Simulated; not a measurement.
# Se2YbNa, PBE: a self-consistent calculation at fixed positions

Program: an electronic-structure code (development build), plane waves with its own PAW datasets. The cell is a known structure type with other elements put in, at an estimated volume. It was generated, and needn't be a real material.

## Input

Lengths are in Å, energies in eV and positions fractional. Keys for the starting density, mixing and convergence are left out.

```yaml
crystal:
  lattice:
    - [4.059062, 0.0, 0.0]
    - [-2.029531, 3.515252, 0.0]
    - [-2.029531, 1.171751, 6.920825]
  atoms:
    - { symbol: Se, position: [0.26, 0.74, 0.78] }
    - { symbol: Se, position: [0.74, 0.26, 0.22] }
    - { symbol: Yb, position: [0.0, 0.0, 0.0] }
    - { symbol: Na, position: [0.5, 0.5, 0.5] }
kpoints:
  mp_grid: { grid: [5, 5, 3], shift: [0.5, 0.5, 0.0] }
magnetization:
  spin_polarized: false
scf:
  occupations: { method: cold, width: 0.1984 }
  lower_state_search: "off"
hamiltonian:
  pseudopotentials: { kind: paw }
  xc: pbe
basis:
  ecutwfc: 420
```

## Result

- Free energy: -26225.2063 eV per cell, -6556.3016 eV per atom (its zero depends on the PAW datasets)
- Energy extrapolated to zero smearing: -26225.2823 eV per cell
- Valence electrons: 65
- k-points at the start of the run: 24
- Spin: not polarised

Electrons near each atom are the smooth valence density's integral over a sphere (radii in Å: Se 1.40, Yb 1.40, Na 1.40). The spheres may overlap, only waves up to 11 Å⁻¹ are summed, and the values aren't ionic charges.

| Atom | Electrons |
|---|---|
| Se 1 | 15.11 |
| Se 2 | 15.11 |
| Yb 3 | 22.04 |
| Na 4 | 8.24 |

Long-wave Fourier components of the smooth valence density, as its integral over the cell times exp(-iG·r), in electrons:

| h k l | d, Å | Re | Im |
|---|---|---|---|
| 0 0 1 | 6.921 | 19.2 | 0.00 |
| 1 0 0 | 3.466 | 9.18 | 0.00 |
| 1 -1 -1 | 3.466 | 9.18 | 0.00 |
| 0 1 0 | 3.466 | 9.18 | 0.00 |
| 0 0 2 | 3.460 | 2.55 | 0.00 |
| 1 -1 0 | 3.329 | 1.13 | 0.00 |
| 0 1 1 | 3.329 | 1.13 | 0.00 |
| 1 0 -1 | 3.329 | 1.13 | 0.00 |
| 0 1 -1 | 2.911 | 43.4 | 0.00 |
| 1 0 1 | 2.911 | 43.4 | 0.00 |
| 1 -1 -2 | 2.911 | 43.4 | 0.00 |
| 0 1 2 | 2.683 | 2.68 | 0.00 |
| 1 0 -2 | 2.683 | 2.68 | 0.00 |
| 1 -1 1 | 2.683 | 2.68 | 0.00 |

This state isn't known to be the ground state.
